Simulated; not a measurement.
# OAg2, r2SCAN with spin-orbit coupling: a self-consistent calculation at fixed positions

Program: an electronic-structure code (development build), plane waves with its own PAW datasets. The cell is strained, with displaced atoms. It was generated, and needn't be a real material.

## Input

Lengths are in Å, energies in eV and positions fractional. Keys for the starting density, mixing and convergence are left out.

```yaml
crystal:
  lattice:
    - [1.446468, 2.659023, -0.0365]
    - [-1.498542, 2.689088, 0.003358]
    - [-0.064107, -0.030776, 4.783659]
  atoms:
    - { symbol: O, position: [0.019939, 0.00501, 0.028471] }
    - { symbol: Ag, position: [0.373796, 0.316512, 0.274018] }
    - { symbol: Ag, position: [0.643195, 0.688591, 0.749436] }
kpoints:
  mp_grid: { grid: [7, 7, 4], shift: [0.5, 0.5, 0.5] }
magnetization:
  noncollinear: true
  spin_orbit: true
scf:
  occupations: { method: fermi_dirac }
hamiltonian:
  pseudopotentials: { kind: paw_fr }
  xc: r2scan
basis:
  ecutwfc: 500
```

## Result

- Free energy: -15757.7971 eV per cell, -5252.5990 eV per atom (its zero depends on the PAW datasets)
- Energy extrapolated to zero smearing: -15757.7711 eV per cell
- Valence electrons: 44
- k-points at the start of the run: 98
- Spin: spinor wavefunctions, with every site's spin moment under 0.01 μB

Electrons near each atom are the smooth valence density's integral over a sphere (radii in Å: O 0.95, Ag 1.40). The spheres may overlap, only waves up to 11 Å⁻¹ are summed, and the values aren't ionic charges.

| Atom | Electrons |
|---|---|
| O 1 | 5.76 |
| Ag 2 | 18.38 |
| Ag 3 | 18.25 |

Long-wave Fourier components of the smooth valence density, as the integral over the cell of the density times exp(-iG·r), in electrons:

| h k l | d, Å | Re | Im |
|---|---|---|---|
| 0 0 1 | 4.782 | 2.74 | -0.76 |
| 1 1 0 | 2.674 | -5.86 | 0.04 |
| 0 1 0 | 2.601 | -4.81 | 0.02 |
| 1 0 0 | 2.557 | -10.8 | 0.30 |
| 0 0 2 | 2.391 | -16.8 | 1.71 |
| 1 1 -1 | 2.347 | -14.0 | 0.01 |
| 1 1 1 | 2.321 | 22.0 | -3.87 |
| 0 1 1 | 2.302 | -14.1 | 0.84 |
| 1 0 -1 | 2.283 | 19.4 | 0.52 |
| 0 1 -1 | 2.268 | 22.1 | 1.59 |
| 1 0 1 | 2.228 | -9.93 | 0.66 |
| 1 1 -2 | 1.794 | 10.6 | 1.15 |
| 0 1 2 | 1.776 | 9.66 | -2.17 |
| 1 0 -2 | 1.773 | 10.0 | 1.28 |

This state isn't known to be the ground state.
